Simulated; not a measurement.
# ScMnF6Cs2, a composed functional: a self-consistent calculation at fixed positions

Program: an electronic-structure code (development build), plane waves with its own PAW datasets. The cell is a known structure type with other elements put in, at an estimated volume. It was generated, and needn't be a real material.

## Input

Lengths are in Å, energies in eV and positions fractional. Keys for the starting density, mixing and convergence are left out.

```yaml
crystal:
  lattice:
    - [0.0, 4.4029165, 4.4029165]
    - [4.4029165, 0.0, 4.4029165]
    - [4.4029165, 4.4029165, 0.0]
  atoms:
    - { symbol: Sc, position: [0.5, 0.5, 0.5] }
    - { symbol: Mn, position: [0.0, 0.0, 0.0] }
    - { symbol: F, position: [0.785, 0.215, 0.215] }
    - { symbol: F, position: [0.215, 0.785, 0.215] }
    - { symbol: F, position: [0.215, 0.785, 0.785] }
    - { symbol: F, position: [0.785, 0.215, 0.785] }
    - { symbol: F, position: [0.215, 0.215, 0.785] }
    - { symbol: F, position: [0.785, 0.785, 0.215] }
    - { symbol: Cs, position: [0.25, 0.25, 0.25] }
    - { symbol: Cs, position: [0.75, 0.75, 0.75] }
kpoints:
  mp_grid: { grid: [4, 4, 4], shift: [0.0, 0.0, 0.0] }
magnetization:
  spin_polarized: false
scf:
  occupations: { method: gaussian, width: 0.0148 }
  lower_state_search: "off"
hamiltonian:
  pseudopotentials: { kind: paw }
  xc: { exchange: r2scan, correlation: pbe }
basis:
  ecutwfc: 500
```

## Result

- Free energy: -22281.8832 eV per cell, -2228.1883 eV per atom (its zero depends on the PAW datasets)
- Energy extrapolated to zero smearing: -22281.8832 eV per cell
- Valence electrons: 86
- k-points at the start of the run: 8
- Spin: not polarised

Electrons near each atom are the smooth valence density's integral over a sphere (radii in Å: Sc 1.40, Mn 1.40, F 0.96, Cs 1.40). The spheres may overlap, only waves up to 11 Å⁻¹ are summed, and the values aren't ionic charges.

| Atom | Electrons |
|---|---|
| Sc 1 | 9.21 |
| Mn 2 | 15.79 |
| F 3 | 6.77 |
| F 4 | 6.77 |
| F 5 | 6.77 |
| F 6 | 6.77 |
| F 7 | 6.77 |
| F 8 | 6.77 |
| Cs 9 | 6.71 |
| Cs 10 | 6.71 |

Long-wave Fourier components of the smooth valence density, as its integral over the cell times exp(-iG·r), in electrons:

| h k l | d, Å | Re | Im |
|---|---|---|---|
| 0 0 1 | 5.084 | 12.9 | 0.00 |
| 0 1 0 | 5.084 | 12.9 | 0.00 |
| 1 0 0 | 5.084 | 12.9 | 0.00 |
| 1 1 1 | 5.084 | 12.9 | 0.00 |
| 0 1 1 | 4.403 | 23.8 | 0.00 |
| 1 0 1 | 4.403 | 23.8 | 0.00 |
| 1 1 0 | 4.403 | 23.8 | 0.00 |
| 1 2 1 | 3.113 | 14.3 | 0.00 |
| 2 1 1 | 3.113 | 14.3 | 0.00 |
| 0 1 -1 | 3.113 | 14.3 | 0.00 |
| 1 0 -1 | 3.113 | 14.3 | 0.00 |
| 1 1 2 | 3.113 | 14.3 | 0.00 |
| 1 -1 0 | 3.113 | 14.3 | 0.00 |
| 0 1 2 | 2.655 | 2.05 | 0.00 |

This state isn't known to be the ground state.
